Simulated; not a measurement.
# Nb4Ni4Ge4, PBEsol with spin-orbit coupling: a self-consistent calculation at fixed positions

Program: an electronic-structure code (development build), plane waves with its own PAW datasets. The cell matches entry 2021102 of the Crystallography Open Database, at 0.985 times its volume per atom.

## Input

Lengths are in Å, energies in eV and positions fractional. Keys for the starting density, mixing and convergence are left out.

```yaml
crystal:
  lattice:
    - [6.267169, 0.0, 0.0]
    - [0.0, 3.742352, 0.0]
    - [0.0, 0.0, 7.167013]
  atoms:
    - { symbol: Nb, position: [0.01789, 0.25, 0.67656] }
    - { symbol: Nb, position: [0.48211, 0.75, 0.17656] }
    - { symbol: Nb, position: [0.51789, 0.25, 0.82344] }
    - { symbol: Nb, position: [0.98211, 0.75, 0.32344] }
    - { symbol: Ni, position: [0.15738, 0.25, 0.06922] }
    - { symbol: Ni, position: [0.34262, 0.75, 0.56922] }
    - { symbol: Ni, position: [0.65738, 0.25, 0.43078] }
    - { symbol: Ni, position: [0.84262, 0.75, 0.93078] }
    - { symbol: Ge, position: [0.27997, 0.25, 0.38311] }
    - { symbol: Ge, position: [0.22003, 0.75, 0.88311] }
    - { symbol: Ge, position: [0.77997, 0.25, 0.11689] }
    - { symbol: Ge, position: [0.72003, 0.75, 0.61689] }
kpoints:
  mp_grid: { grid: [3, 5, 3], shift: [0.5, 0.0, 0.0] }
magnetization:
  noncollinear: true
  spin_orbit: true
scf:
  occupations: { method: fermi_dirac }
hamiltonian:
  pseudopotentials: { kind: paw_fr }
  xc: pbesol
basis:
  ecutwfc: 420
```

## Result

- Free energy: -58228.2181 eV per cell, -4852.3515 eV per atom (its zero depends on the PAW datasets)
- Energy extrapolated to zero smearing: -58228.0986 eV per cell
- Valence electrons: 180
- k-points at the start of the run: 12
- Spin: spinor wavefunctions, with every site's spin moment under 0.01 μB

Electrons near each atom are the smooth valence density's integral over a sphere (radii in Å: Nb 1.40, Ni 1.38, Ge 1.40). The spheres may overlap, only waves up to 11 Å⁻¹ are summed, and the values aren't ionic charges.

| Atom | Electrons |
|---|---|
| Nb 1 | 11.35 |
| Nb 2 | 11.35 |
| Nb 3 | 11.35 |
| Nb 4 | 11.35 |
| Ni 5 | 18.06 |
| Ni 6 | 18.06 |
| Ni 7 | 18.06 |
| Ni 8 | 18.06 |
| Ge 9 | 13.62 |
| Ge 10 | 13.62 |
| Ge 11 | 13.62 |
| Ge 12 | 13.62 |

Long-wave Fourier components of the smooth valence density, as the integral over the cell of the density times exp(-iG·r), in electrons:

| h k l | d, Å | Re | Im |
|---|---|---|---|
| 1 0 1 | 4.718 | 21.0 | 0.00 |
| 1 0 -1 | 4.718 | 21.0 | 0.00 |
| 0 0 2 | 3.583 | 22.9 | 0.00 |
| 0 1 1 | 3.317 | -24.6 | 0.00 |
| 0 1 -1 | 3.317 | 24.6 | 0.00 |
| 2 0 0 | 3.134 | -31.4 | 0.00 |
| 1 0 2 | 3.111 | 0.71 | 0.00 |
| 1 0 -2 | 3.111 | -0.71 | 0.00 |
| 1 1 1 | 2.932 | -11.6 | 0.00 |
| 1 1 -1 | 2.932 | -11.6 | 0.00 |
| 1 -1 1 | 2.932 | 11.6 | 0.00 |
| 1 -1 -1 | 2.932 | 11.6 | 0.00 |
| 2 0 1 | 2.871 | -6.21 | 0.00 |
| 2 0 -1 | 2.871 | 6.21 | 0.00 |

This state isn't known to be the ground state.
